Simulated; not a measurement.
# Ag8S4, r2SCAN: a self-consistent calculation at fixed positions

Program: an electronic-structure code (development build), plane waves with its own PAW datasets. The cell is a known structure type with other elements put in, then strained and with its atoms displaced. It was generated, and needn't be a real material.

## Input

Lengths are in Å, energies in eV and positions fractional. Keys for the starting density, mixing and convergence are left out.

```yaml
crystal:
  lattice:
    - [4.338587, -0.004927, -0.032851]
    - [-0.008033, 7.029671, -0.011861]
    - [-0.058899, -0.013042, 7.753636]
  atoms:
    - { symbol: Ag, position: [0.830498, 0.100945, 0.426117] }
    - { symbol: Ag, position: [0.630909, 0.880755, 0.971288] }
    - { symbol: Ag, position: [0.34556, 0.378048, 0.546382] }
    - { symbol: Ag, position: [0.14758, 0.613914, 0.070851] }
    - { symbol: Ag, position: [0.530891, 0.780535, 0.367084] }
    - { symbol: Ag, position: [0.066318, 0.230256, 0.880682] }
    - { symbol: Ag, position: [0.965649, 0.736395, 0.637792] }
    - { symbol: Ag, position: [0.549736, 0.273936, 0.123161] }
    - { symbol: S, position: [0.104753, 0.000365, 0.143428] }
    - { symbol: S, position: [0.323618, 0.999151, 0.630379] }
    - { symbol: S, position: [0.61018, 0.497577, 0.844496] }
    - { symbol: S, position: [0.849785, 0.484011, 0.34915] }
kpoints:
  mp_grid: { grid: [4, 3, 3], shift: [0.0, 0.0, 0.5] }
magnetization:
  spin_polarized: false
scf:
  occupations: { method: fermi_dirac }
  lower_state_search: "off"
hamiltonian:
  pseudopotentials: { kind: paw }
  xc: r2scan
basis:
  ecutwfc: 500
```

## Result

- Free energy: -64455.4294 eV per cell, -5371.2858 eV per atom (its zero depends on the PAW datasets)
- Energy extrapolated to zero smearing: -64455.4195 eV per cell
- Valence electrons: 176
- k-points at the start of the run: 19
- Spin: not polarised

Electrons near each atom are the smooth valence density's integral over a sphere (radii in Å: Ag 1.40, S 1.32). The spheres may overlap, only waves up to 11 Å⁻¹ are summed, and the values aren't ionic charges.

| Atom | Electrons |
|---|---|
| Ag 1 | 18.03 |
| Ag 2 | 17.95 |
| Ag 3 | 17.94 |
| Ag 4 | 17.94 |
| Ag 5 | 18.02 |
| Ag 6 | 17.96 |
| Ag 7 | 17.99 |
| Ag 8 | 18.01 |
| S 9 | 5.28 |
| S 10 | 5.28 |
| S 11 | 5.21 |
| S 12 | 5.29 |

Long-wave Fourier components of the smooth valence density, as the integral over the cell of the density times exp(-iG·r), in electrons:

| h k l | d, Å | Re | Im |
|---|---|---|---|
| 0 0 1 | 7.753 | 2.40 | -7.42 |
| 0 1 0 | 7.030 | 2.49 | 0.26 |
| 0 1 -1 | 5.216 | -1.97 | -1.97 |
| 0 1 1 | 5.199 | -1.08 | -6.84 |
| 1 0 0 | 4.338 | -2.47 | 4.26 |
| 0 0 2 | 3.877 | 37.9 | -2.83 |
| 1 0 -1 | 3.811 | -10.2 | -26.1 |
| 1 0 1 | 3.762 | 10.1 | 17.1 |
| 1 -1 0 | 3.696 | 6.72 | 22.6 |
| 1 1 0 | 3.688 | -7.81 | 24.5 |
| 0 2 0 | 3.515 | -32.8 | 5.10 |
| 0 1 -2 | 3.399 | -2.95 | -24.3 |
| 0 1 2 | 3.390 | 7.93 | 18.1 |
| 1 -1 -1 | 3.350 | -23.2 | -17.8 |

This state isn't known to be the ground state.
